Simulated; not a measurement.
# BaO2H4, r2SCAN: a self-consistent calculation at fixed positions

Program: an electronic-structure code (development build), plane waves with its own PAW datasets. The system is an isolated atom, molecule or cluster in a periodic box.

## Input

Lengths are in Å, energies in eV and positions fractional. Keys for the starting density, mixing and convergence are left out.

```yaml
crystal:
  lattice:
    - [10.897643, 0.0, 0.0]
    - [0.0, 13.559966, 0.0]
    - [0.0, 0.0, 13.144795]
  atoms:
    - { symbol: Ba, position: [0.59481296, 0.455956462, 0.54379537] }
    - { symbol: O, position: [0.514424501, 0.636227408, 0.609867355] }
    - { symbol: H, position: [0.438718705, 0.669817534, 0.57375816] }
    - { symbol: H, position: [0.54280494, 0.674366181, 0.664081204] }
    - { symbol: O, position: [0.466725758, 0.385495276, 0.39172701] }
    - { symbol: H, position: [0.40518704, 0.419458929, 0.346707709] }
    - { symbol: H, position: [0.491200399, 0.325633819, 0.335918796] }
kpoints:
  mp_grid: { grid: [1, 1, 1], shift: [0.0, 0.0, 0.0] }
magnetization:
  spin_polarized: false
scf:
  occupations: { method: cold, width: 0.0194 }
  lower_state_search: "off"
hamiltonian:
  pseudopotentials: { kind: paw }
  xc: r2scan
basis:
  ecutwfc: 500
```

## Result

- Free energy: -7163.6190 eV per cell, -1023.3741 eV per atom (its zero depends on the PAW datasets)
- Energy extrapolated to zero smearing: -7163.6190 eV per cell
- Valence electrons: 26
- k-points at the start of the run: 1
- Spin: not polarised

Electrons near each atom are the smooth valence density's integral over a sphere (radii in Å: Ba 1.40, O 0.95, H 0.66). The spheres may overlap, only waves up to 11 Å⁻¹ are summed, and the values aren't ionic charges.

| Atom | Electrons |
|---|---|
| Ba 1 | 7.24 |
| O 2 | 5.96 |
| H 3 | 0.83 |
| H 4 | 1.13 |
| O 5 | 5.84 |
| H 6 | 0.95 |
| H 7 | 0.72 |

Long-wave Fourier components of the smooth valence density, as its integral over the cell times exp(-iG·r), in electrons:

| h k l | d, Å | Re | Im |
|---|---|---|---|
| 0 1 0 | 13.560 | -19.5 | -1.68 |
| 0 0 1 | 13.145 | -20.4 | 2.19 |
| 1 0 0 | 10.898 | -22.3 | 3.67 |
| 0 1 1 | 9.438 | 9.13 | -0.05 |
| 0 1 -1 | 9.438 | 22.2 | 2.92 |
| 1 1 0 | 8.494 | 16.4 | -2.47 |
| 1 -1 0 | 8.494 | 16.6 | -4.36 |
| 1 0 1 | 8.389 | 14.7 | -5.13 |
| 1 0 -1 | 8.389 | 20.2 | -1.77 |
| 1 1 1 | 7.134 | -4.79 | 4.20 |
| 1 1 -1 | 7.134 | -21.9 | 0.59 |
| 1 -1 1 | 7.134 | -17.2 | 4.39 |
| 1 -1 -1 | 7.134 | -8.92 | 3.75 |
| 0 2 0 | 6.780 | 5.56 | 3.95 |

This state isn't known to be the ground state.
